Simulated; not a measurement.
# TiNaS2, PBE: a self-consistent calculation at fixed positions

Program: an electronic-structure code (development build), plane waves with its own PAW datasets. The cell is strained, with displaced atoms. It was generated, and needn't be a real material.

## Input

Lengths are in Å, energies in eV and positions fractional. Keys for the starting density, mixing and convergence are left out.

```yaml
crystal:
  lattice:
    - [1.668723, 3.014266, 0.004449]
    - [-1.739385, 3.055062, 0.010016]
    - [-1.726838, 1.048464, 6.925245]
  atoms:
    - { symbol: Ti, position: [0.021237, 0.963385, 0.001326], spin: 1, spin_axis: [1.0, 0.0, 0.0] }
    - { symbol: Na, position: [0.499588, 0.017962, 0.485092] }
    - { symbol: S, position: [0.279656, 0.444512, 0.836208] }
    - { symbol: S, position: [0.747081, 0.515707, 0.192801] }
kpoints:
  mp_grid: { grid: [6, 6, 3], shift: [0.0, 0.0, 0.0] }
magnetization:
  noncollinear: true
  spin_orbit: false
  spin_spiral: { q: [0.0, 0.0, 0.0] }
scf:
  occupations: { method: fermi_dirac, width: 0.0174 }
hamiltonian:
  pseudopotentials: { kind: paw }
  xc: pbe
basis:
  ecutwfc: 420
```

## Result

- Free energy: -5794.7756 eV per cell, -1448.6939 eV per atom (its zero depends on the PAW datasets)
- Energy extrapolated to zero smearing: -5794.7743 eV per cell
- Valence electrons: 33
- k-points at the start of the run: 56
- Spin: spinor wavefunctions

Electrons near each atom are the smooth valence density's integral over a sphere (radii in Å: Ti 1.40, Na 1.40, S 1.32). The spheres may overlap, only waves up to 11 Å⁻¹ are summed, and the values aren't ionic charges. The spin moments are the program's own, under a smooth weight round each atom that overlaps its neighbours', so an atom can show some of a neighbour's spin and they needn't add up to the total. Each is in the spiral's frame at its atom.

| Atom | Electrons | Spin moment (x, y, z), μB |
|---|---|---|
| Ti 1 | 11.48 | 0.47, 0.00, 0.00 |
| Na 2 | 8.26 | 0.01, 0.00, 0.00 |
| S 3 | 5.65 | 0.05, 0.00, 0.00 |
| S 4 | 5.56 | 0.03, 0.00, 0.00 |

Long-wave Fourier components of the smooth valence density, as its integral over the cell times exp(-iG·r), in electrons:

| h k l | d, Å | Re | Im |
|---|---|---|---|
| 0 0 1 | 6.920 | 6.99 | -1.29 |
| 0 0 2 | 3.460 | 10.8 | 1.95 |
| 1 1 0 | 3.000 | 0.04 | 1.42 |
| 0 1 1 | 2.973 | -0.74 | 1.71 |
| 1 1 1 | 2.916 | 8.86 | 0.80 |
| 1 0 0 | 2.912 | -0.01 | -0.93 |
| 0 1 0 | 2.879 | 8.55 | 0.27 |
| 1 0 -1 | 2.830 | 8.84 | -1.52 |
| 1 1 -1 | 2.614 | 16.0 | -0.12 |
| 0 1 2 | 2.604 | 15.7 | 1.65 |
| 1 0 1 | 2.559 | 15.7 | -0.89 |
| 1 1 2 | 2.455 | -2.38 | 0.38 |
| 0 1 -1 | 2.427 | -2.09 | 2.24 |
| 1 0 -2 | 2.401 | -2.28 | 0.16 |

This state isn't known to be the ground state.
